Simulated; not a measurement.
# Mg2Te4, PBEsol: a self-consistent calculation at fixed positions

Program: an electronic-structure code (development build), plane waves with its own PAW datasets. The cell is a known structure type with other elements put in, at an estimated volume. It was generated, and needn't be a real material.

## Input

Lengths are in Å, energies in eV and positions fractional. Keys for the starting density, mixing and convergence are left out.

```yaml
crystal:
  lattice:
    - [6.049683, 0.0, 0.0]
    - [0.0, 6.049683, 0.0]
    - [0.0, 0.0, 3.993864]
  atoms:
    - { symbol: Mg, position: [0.0, 0.0, 0.0] }
    - { symbol: Mg, position: [0.5, 0.5, 0.5] }
    - { symbol: Te, position: [0.303, 0.303, 0.0] }
    - { symbol: Te, position: [0.197, 0.803, 0.5] }
    - { symbol: Te, position: [0.697, 0.697, 0.0] }
    - { symbol: Te, position: [0.803, 0.197, 0.5] }
kpoints:
  mp_grid: { grid: [3, 3, 5], shift: [0.0, 0.0, 0.5] }
magnetization:
  spin_polarized: false
scf:
  occupations: { method: fermi_dirac, width: 0.0741 }
  lower_state_search: "off"
hamiltonian:
  pseudopotentials: { kind: paw }
  xc: pbesol
basis:
  ecutwfc: 420
```

## Result

- Free energy: -31429.3501 eV per cell, -5238.2250 eV per atom (its zero depends on the PAW datasets)
- Energy extrapolated to zero smearing: -31429.2967 eV per cell
- Valence electrons: 84
- k-points at the start of the run: 9
- Spin: not polarised

Electrons near each atom are the smooth valence density's integral over a sphere (radii in Å: Mg 1.40, Te 1.40). The spheres may overlap, only waves up to 11 Å⁻¹ are summed, and the values aren't ionic charges.

| Atom | Electrons |
|---|---|
| Mg 1 | 9.56 |
| Mg 2 | 9.56 |
| Te 3 | 14.20 |
| Te 4 | 14.20 |
| Te 5 | 14.20 |
| Te 6 | 14.20 |

Long-wave Fourier components of the smooth valence density, as its integral over the cell times exp(-iG·r), in electrons:

| h k l | d, Å | Re | Im |
|---|---|---|---|
| 1 1 0 | 4.278 | 21.4 | 0.00 |
| 1 -1 0 | 4.278 | 21.4 | 0.00 |
| 0 1 1 | 3.333 | 1.50 | 0.00 |
| 0 1 -1 | 3.333 | 1.50 | 0.00 |
| 1 0 1 | 3.333 | 1.50 | 0.00 |
| 1 0 -1 | 3.333 | 1.50 | 0.00 |
| 0 2 0 | 3.025 | -15.5 | 0.00 |
| 2 0 0 | 3.025 | -15.5 | 0.00 |
| 1 1 1 | 2.919 | -32.7 | 0.00 |
| 1 1 -1 | 2.919 | -32.7 | 0.00 |
| 1 -1 1 | 2.919 | 32.7 | 0.00 |
| 1 -1 -1 | 2.919 | 32.7 | 0.00 |
| 1 2 0 | 2.705 | 19.9 | 0.00 |
| 1 -2 0 | 2.705 | -19.9 | 0.00 |

This state isn't known to be the ground state.
